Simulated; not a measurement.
# Cu4S8Sm4, a composed functional: a self-consistent calculation at fixed positions

Program: an electronic-structure code (development build), plane waves with its own PAW datasets. The cell is strained, with displaced atoms. It was generated, and needn't be a real material.

## Input

Lengths are in Å, energies in eV and positions fractional. Keys for the starting density, mixing and convergence are left out.

```yaml
crystal:
  lattice:
    - [6.65013, -0.078585, 0.152678]
    - [-0.086309, 7.077156, -0.137606]
    - [-0.859902, -0.117824, 6.831495]
  atoms:
    - { symbol: Cu, position: [0.414819, 0.173971, 0.446741] }
    - { symbol: Cu, position: [0.563453, 0.6596, 0.073948] }
    - { symbol: Cu, position: [0.569328, 0.857579, 0.563184] }
    - { symbol: Cu, position: [0.411866, 0.338247, 0.936452] }
    - { symbol: S, position: [0.420181, 0.630409, 0.710746] }
    - { symbol: S, position: [0.591971, 0.146049, 0.776263] }
    - { symbol: S, position: [0.582531, 0.383731, 0.275129] }
    - { symbol: S, position: [0.394219, 0.907653, 0.206516] }
    - { symbol: S, position: [0.076514, 0.22799, 0.510117] }
    - { symbol: S, position: [0.942044, 0.739017, 0.959004] }
    - { symbol: S, position: [0.946483, 0.763469, 0.511762] }
    - { symbol: S, position: [0.070987, 0.274616, 0.969555] }
    - { symbol: Sm, position: [0.780389, 0.044184, 0.189927] }
    - { symbol: Sm, position: [0.211588, 0.559137, 0.313698] }
    - { symbol: Sm, position: [0.178655, 0.968539, 0.801428] }
    - { symbol: Sm, position: [0.817607, 0.438981, 0.700562] }
kpoints:
  mp_grid: { grid: [3, 3, 3], shift: [0.5, 0.0, 0.5] }
magnetization:
  spin_polarized: false
scf:
  occupations: { method: fermi_dirac }
  lower_state_search: "off"
hamiltonian:
  pseudopotentials: { kind: paw }
  xc: { exchange: { pbe: 0.67, rpw86: 0.33 }, correlation: pbe }
basis:
  ecutwfc: 420
```

## Result

- Free energy: -66853.5856 eV per cell, -4178.3491 eV per atom (its zero depends on the PAW datasets)
- Energy extrapolated to zero smearing: -66852.0715 eV per cell
- Valence electrons: 188
- k-points at the start of the run: 14
- Spin: not polarised

Electrons near each atom are the smooth valence density's integral over a sphere (radii in Å: Cu 1.40, S 1.32, Sm 1.40). The spheres may overlap, only waves up to 11 Å⁻¹ are summed, and the values aren't ionic charges.

| Atom | Electrons |
|---|---|
| Cu 1 | 18.66 |
| Cu 2 | 18.47 |
| Cu 3 | 18.54 |
| Cu 4 | 18.71 |
| S 5 | 5.40 |
| S 6 | 5.52 |
| S 7 | 5.45 |
| S 8 | 5.41 |
| S 9 | 5.41 |
| S 10 | 5.38 |
| S 11 | 5.37 |
| S 12 | 5.47 |
| Sm 13 | 13.61 |
| Sm 14 | 13.62 |
| Sm 15 | 13.78 |
| Sm 16 | 13.74 |

Long-wave Fourier components of the smooth valence density, as the integral over the cell of the density times exp(-iG·r), in electrons:

| h k l | d, Å | Re | Im |
|---|---|---|---|
| 0 1 0 | 7.072 | 1.60 | -4.13 |
| 0 0 1 | 6.846 | -1.14 | 3.78 |
| 1 0 0 | 6.615 | -44.0 | -5.13 |
| 1 0 -1 | 5.022 | 0.32 | -6.00 |
| 0 1 -1 | 5.014 | -21.2 | -1.14 |
| 1 -1 0 | 4.900 | 13.2 | 1.23 |
| 0 1 1 | 4.829 | -12.4 | 1.97 |
| 1 1 0 | 4.764 | -13.1 | 2.96 |
| 1 0 1 | 4.530 | 0.50 | 8.47 |
| 1 1 -1 | 4.107 | 4.58 | 1.75 |
| 1 -1 -1 | 4.083 | 4.40 | 1.41 |
| 1 -1 1 | 3.893 | 53.8 | 1.72 |
| 1 1 1 | 3.740 | 51.2 | -3.44 |
| 0 2 0 | 3.536 | -6.39 | 1.09 |

This state isn't known to be the ground state. Spin polarisation was switched off, and a magnetic state may lie much lower.
